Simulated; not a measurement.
# Sc3OsC4, PBE: a self-consistent calculation at fixed positions

Program: an electronic-structure code (development build), plane waves with its own PAW datasets. The cell matches entry 4302611 of the Crystallography Open Database, at 1.040 times its volume per atom.

## Input

Lengths are in Å, energies in eV and positions fractional. Keys for the starting density, mixing and convergence are left out.

```yaml
crystal:
  lattice:
    - [0.0, 4.538304, 0.0]
    - [3.370851, 0.0, 0.0]
    - [1.685426, 2.269152, -6.259747]
  atoms:
    - { symbol: Sc, position: [0.5, 0.0, 0.0] }
    - { symbol: Sc, position: [0.19096, 0.19096, 0.61808] }
    - { symbol: Sc, position: [0.80904, 0.80904, 0.38192] }
    - { symbol: Os, position: [0.0, 0.5, 0.0] }
    - { symbol: C, position: [0.53279, 0.37139, 0.25722] }
    - { symbol: C, position: [0.20999, 0.37139, 0.25722] }
    - { symbol: C, position: [0.46721, 0.62861, 0.74278] }
    - { symbol: C, position: [0.79001, 0.62861, 0.74278] }
kpoints:
  mp_grid: { grid: [4, 6, 3], shift: [0.0, 0.5, 0.5] }
magnetization:
  spin_polarized: false
scf:
  occupations: { method: cold, width: 0.1995 }
  lower_state_search: "off"
hamiltonian:
  pseudopotentials: { kind: paw }
  xc: pbe
basis:
  ecutwfc: 420
```

## Result

- Free energy: -18799.2343 eV per cell, -2349.9043 eV per atom (its zero depends on the PAW datasets)
- Energy extrapolated to zero smearing: -18799.2315 eV per cell
- Valence electrons: 65
- k-points at the start of the run: 36
- Spin: not polarised

Electrons near each atom are the smooth valence density's integral over a sphere (radii in Å: Sc 1.40, Os 1.40, C 1.06). The spheres may overlap, only waves up to 11 Å⁻¹ are summed, and the values aren't ionic charges.

| Atom | Electrons |
|---|---|
| Sc 1 | 9.94 |
| Sc 2 | 9.81 |
| Sc 3 | 9.81 |
| Os 4 | 15.03 |
| C 5 | 4.07 |
| C 6 | 4.07 |
| C 7 | 4.07 |
| C 8 | 4.07 |

Long-wave Fourier components of the smooth valence density, as its integral over the cell times exp(-iG·r), in electrons:

| h k l | d, Å | Re | Im |
|---|---|---|---|
| 0 0 1 | 6.260 | 8.79 | 0.00 |
| 1 0 0 | 4.267 | 5.29 | 0.00 |
| 1 0 1 | 4.267 | 5.29 | 0.00 |
| 0 1 0 | 3.255 | -5.12 | 0.00 |
| 0 1 1 | 3.255 | -5.12 | 0.00 |
| 0 0 2 | 3.130 | 7.49 | 0.00 |
| 1 0 2 | 3.072 | -5.01 | 0.00 |
| 1 0 -1 | 3.072 | -5.01 | 0.00 |
| 1 1 1 | 2.706 | 2.20 | 0.00 |
| 1 -1 0 | 2.706 | 2.20 | 0.00 |
| 0 1 2 | 2.622 | -5.99 | 0.00 |
| 0 1 -1 | 2.622 | -6.00 | 0.00 |
| 1 1 0 | 2.484 | -20.6 | 0.00 |
| 1 1 2 | 2.484 | -20.6 | 0.00 |

This state isn't known to be the ground state.
